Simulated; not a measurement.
# Ag2Ga2Se4, PBE: a self-consistent calculation at fixed positions

Program: an electronic-structure code (development build), plane waves with its own PAW datasets. The cell is strained, with displaced atoms. It was generated, and needn't be a real material.

## Input

Lengths are in Å, energies in eV and positions fractional. Keys for the starting density, mixing and convergence are left out.

```yaml
crystal:
  lattice:
    - [0.064568, 6.021263, 0.018474]
    - [6.085846, 0.064568, 0.108518]
    - [2.976372, 3.02609, -5.508221]
  atoms:
    - { symbol: Ag, position: [0.951065, 0.95119, 0.044886] }
    - { symbol: Ag, position: [0.734287, 0.250587, 0.497882] }
    - { symbol: Ga, position: [0.529157, 0.504852, 0.01313] }
    - { symbol: Ga, position: [0.221395, 0.707241, 0.529444] }
    - { symbol: Se, position: [0.364442, 0.373758, 0.758568] }
    - { symbol: Se, position: [0.573511, 0.076753, 0.258104] }
    - { symbol: Se, position: [0.867004, 0.874368, 0.759071] }
    - { symbol: Se, position: [0.091498, 0.622417, 0.234953] }
kpoints:
  mp_grid: { grid: [4, 4, 3], shift: [0.0, 0.5, 0.0] }
magnetization:
  spin_polarized: false
scf:
  occupations: { method: cold, width: 0.1287 }
  lower_state_search: "off"
hamiltonian:
  pseudopotentials: { kind: paw }
  xc: pbe
basis:
  ecutwfc: 420
```

## Result

- Free energy: -44625.5927 eV per cell, -5578.1991 eV per atom (its zero depends on the PAW datasets)
- Energy extrapolated to zero smearing: -44625.5927 eV per cell
- Valence electrons: 128
- k-points at the start of the run: 24
- Spin: not polarised

Electrons near each atom are the smooth valence density's integral over a sphere (radii in Å: Ag 1.40, Ga 1.40, Se 1.40). The spheres may overlap, only waves up to 11 Å⁻¹ are summed, and the values aren't ionic charges.

| Atom | Electrons |
|---|---|
| Ag 1 | 18.34 |
| Ag 2 | 18.12 |
| Ga 3 | 11.82 |
| Ga 4 | 11.94 |
| Se 5 | 15.03 |
| Se 6 | 15.12 |
| Se 7 | 15.12 |
| Se 8 | 15.19 |

Long-wave Fourier components of the smooth valence density, as the integral over the cell of the density times exp(-iG·r), in electrons:

| h k l | d, Å | Re | Im |
|---|---|---|---|
| 0 0 1 | 5.569 | 1.63 | -3.69 |
| 0 1 0 | 5.419 | 3.84 | 2.84 |
| 1 0 0 | 5.308 | 4.41 | 10.8 |
| 1 0 1 | 5.284 | 8.12 | -1.90 |
| 0 1 1 | 5.260 | 7.76 | 5.85 |
| 1 1 1 | 4.325 | -3.64 | 8.53 |
| 1 -1 0 | 4.234 | 0.18 | -3.60 |
| 1 1 0 | 3.465 | 32.1 | 56.3 |
| 1 -1 1 | 3.405 | 42.4 | 39.4 |
| 1 1 2 | 3.368 | 54.9 | -44.4 |
| 1 -1 -1 | 3.337 | 49.9 | -40.9 |
| 0 1 -1 | 3.220 | 2.23 | 14.8 |
| 1 0 -1 | 3.168 | 1.95 | 2.17 |
| 1 0 2 | 3.152 | -0.49 | 2.26 |

This state isn't known to be the ground state.
